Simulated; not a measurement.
# Ag4Y4, PBE with spin-orbit coupling: a self-consistent calculation at fixed positions

Program: an electronic-structure code (development build), plane waves with its own PAW datasets. The cell is strained, with displaced atoms. It was generated, and needn't be a real material.

## Input

Lengths are in Å, energies in eV and positions fractional. Keys for the starting density, mixing and convergence are left out.

```yaml
crystal:
  lattice:
    - [7.085896, 3.479971, -0.143712]
    - [-0.10081, 7.161563, 0.021577]
    - [-0.07725, 0.010789, 3.561697]
  atoms:
    - { symbol: Ag, position: [0.988549, 0.009383, 0.002199] }
    - { symbol: Ag, position: [0.992179, 0.503397, 0.012732] }
    - { symbol: Ag, position: [0.487255, 0.259504, 0.003233] }
    - { symbol: Ag, position: [0.504644, 0.748919, 0.990885] }
    - { symbol: "Y", position: [0.249001, 0.130822, 0.493033] }
    - { symbol: "Y", position: [0.250985, 0.629705, 0.502354] }
    - { symbol: "Y", position: [0.747999, 0.379234, 0.495931] }
    - { symbol: "Y", position: [0.746062, 0.872448, 0.485786] }
kpoints:
  mp_grid: { grid: [3, 3, 5], shift: [0.0, 0.5, 0.5] }
magnetization:
  noncollinear: true
  spin_orbit: true
scf:
  occupations: { method: gaussian, width: 0.0357 }
hamiltonian:
  pseudopotentials: { kind: paw_fr }
  xc: pbe
basis:
  ecutwfc: 420
```

## Result

- Free energy: -45771.6496 eV per cell, -5721.4562 eV per atom (its zero depends on the PAW datasets)
- Energy extrapolated to zero smearing: -45771.6480 eV per cell
- Valence electrons: 120
- k-points at the start of the run: 23
- Spin: spinor wavefunctions, with every site's spin moment under 0.01 μB

Electrons near each atom are the smooth valence density's integral over a sphere (radii in Å: Ag 1.40, Y 1.40). The spheres may overlap, only waves up to 11 Å⁻¹ are summed, and the values aren't ionic charges.

| Atom | Electrons |
|---|---|
| Ag 1 | 18.16 |
| Ag 2 | 18.18 |
| Ag 3 | 18.17 |
| Ag 4 | 18.19 |
| Y 5 | 8.86 |
| Y 6 | 8.85 |
| Y 7 | 8.87 |
| Y 8 | 8.87 |

Long-wave Fourier components of the smooth valence density, as the integral over the cell of the density times exp(-iG·r), in electrons:

| h k l | d, Å | Re | Im |
|---|---|---|---|
| 1 0 0 | 7.129 | -0.35 | 1.23 |
| 0 1 0 | 6.471 | -1.50 | -0.39 |
| 1 1 0 | 6.327 | -1.05 | -0.65 |
| 1 -1 0 | 4.012 | 2.79 | 0.99 |
| 2 1 0 | 3.909 | 2.49 | -0.22 |
| 1 2 0 | 3.580 | 31.7 | -0.61 |
| 2 0 0 | 3.565 | 31.2 | 4.39 |
| 0 0 1 | 3.559 | 31.5 | -1.71 |
| 1 0 -1 | 3.241 | -0.31 | 2.68 |
| 0 2 0 | 3.236 | -0.63 | -0.70 |
| 2 2 0 | 3.164 | 1.02 | 1.11 |
| 0 1 1 | 3.151 | -1.61 | -0.20 |
| 1 0 1 | 3.131 | 0.68 | -0.77 |
| 1 1 -1 | 3.122 | -1.33 | -1.27 |

This state isn't known to be the ground state.
